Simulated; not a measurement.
# I3CsGe, r2SCAN: a self-consistent calculation at fixed positions

Program: an electronic-structure code (development build), plane waves with its own PAW datasets. The cell is strained, with displaced atoms. It was generated, and needn't be a real material.

## Input

Lengths are in Å, energies in eV and positions fractional. Keys for the starting density, mixing and convergence are left out.

```yaml
crystal:
  lattice:
    - [4.319514, 2.475381, 3.418108]
    - [-4.317008, 2.531157, 3.377094]
    - [0.049557, -5.143424, 3.490983]
  atoms:
    - { symbol: I, position: [0.518125, 0.976624, 0.525565] }
    - { symbol: I, position: [0.548863, 0.51215, 0.997949] }
    - { symbol: I, position: [0.023052, 0.541665, 0.520841] }
    - { symbol: Cs, position: [0.976024, 0.985801, 0.013842] }
    - { symbol: Ge, position: [0.544175, 0.528804, 0.537468] }
kpoints:
  mp_grid: { grid: [3, 3, 3], shift: [0.0, 0.0, 0.5] }
magnetization:
  spin_polarized: false
scf:
  occupations: { method: fermi_dirac, width: 0.032 }
  lower_state_search: "off"
hamiltonian:
  pseudopotentials: { kind: paw }
  xc: r2scan
basis:
  ecutwfc: 500
```

## Result

- Free energy: -32577.4825 eV per cell, -6515.4965 eV per atom (its zero depends on the PAW datasets)
- Energy extrapolated to zero smearing: -32577.4825 eV per cell
- Valence electrons: 74
- k-points at the start of the run: 14
- Spin: not polarised

Electrons near each atom are the smooth valence density's integral over a sphere (radii in Å: I 1.40, Cs 1.40, Ge 1.40). The spheres may overlap, only waves up to 11 Å⁻¹ are summed, and the values aren't ionic charges.

| Atom | Electrons |
|---|---|
| I 1 | 15.10 |
| I 2 | 15.08 |
| I 3 | 15.08 |
| Cs 4 | 6.66 |
| Ge 5 | 12.49 |

Long-wave Fourier components of the smooth valence density, as its integral over the cell times exp(-iG·r), in electrons:

| h k l | d, Å | Re | Im |
|---|---|---|---|
| 0 0 1 | 6.211 | -20.0 | 6.84 |
| 1 0 0 | 6.037 | -19.5 | 8.38 |
| 0 1 0 | 6.031 | -20.0 | 9.90 |
| 0 1 -1 | 4.413 | 3.74 | -2.97 |
| 1 0 -1 | 4.365 | 3.75 | 5.63 |
| 1 -1 0 | 4.318 | 3.38 | -1.90 |
| 1 0 1 | 4.294 | 2.32 | -1.40 |
| 0 1 1 | 4.245 | 1.30 | -8.40 |
| 1 1 0 | 4.217 | 2.04 | -3.88 |
| 1 -1 1 | 3.572 | 27.6 | -4.10 |
| 1 1 -1 | 3.553 | 26.7 | -1.81 |
| 1 -1 -1 | 3.519 | 27.3 | -1.96 |
| 1 1 1 | 3.428 | 27.1 | -4.14 |
| 0 0 2 | 3.106 | 42.2 | -10.6 |

This state isn't known to be the ground state.
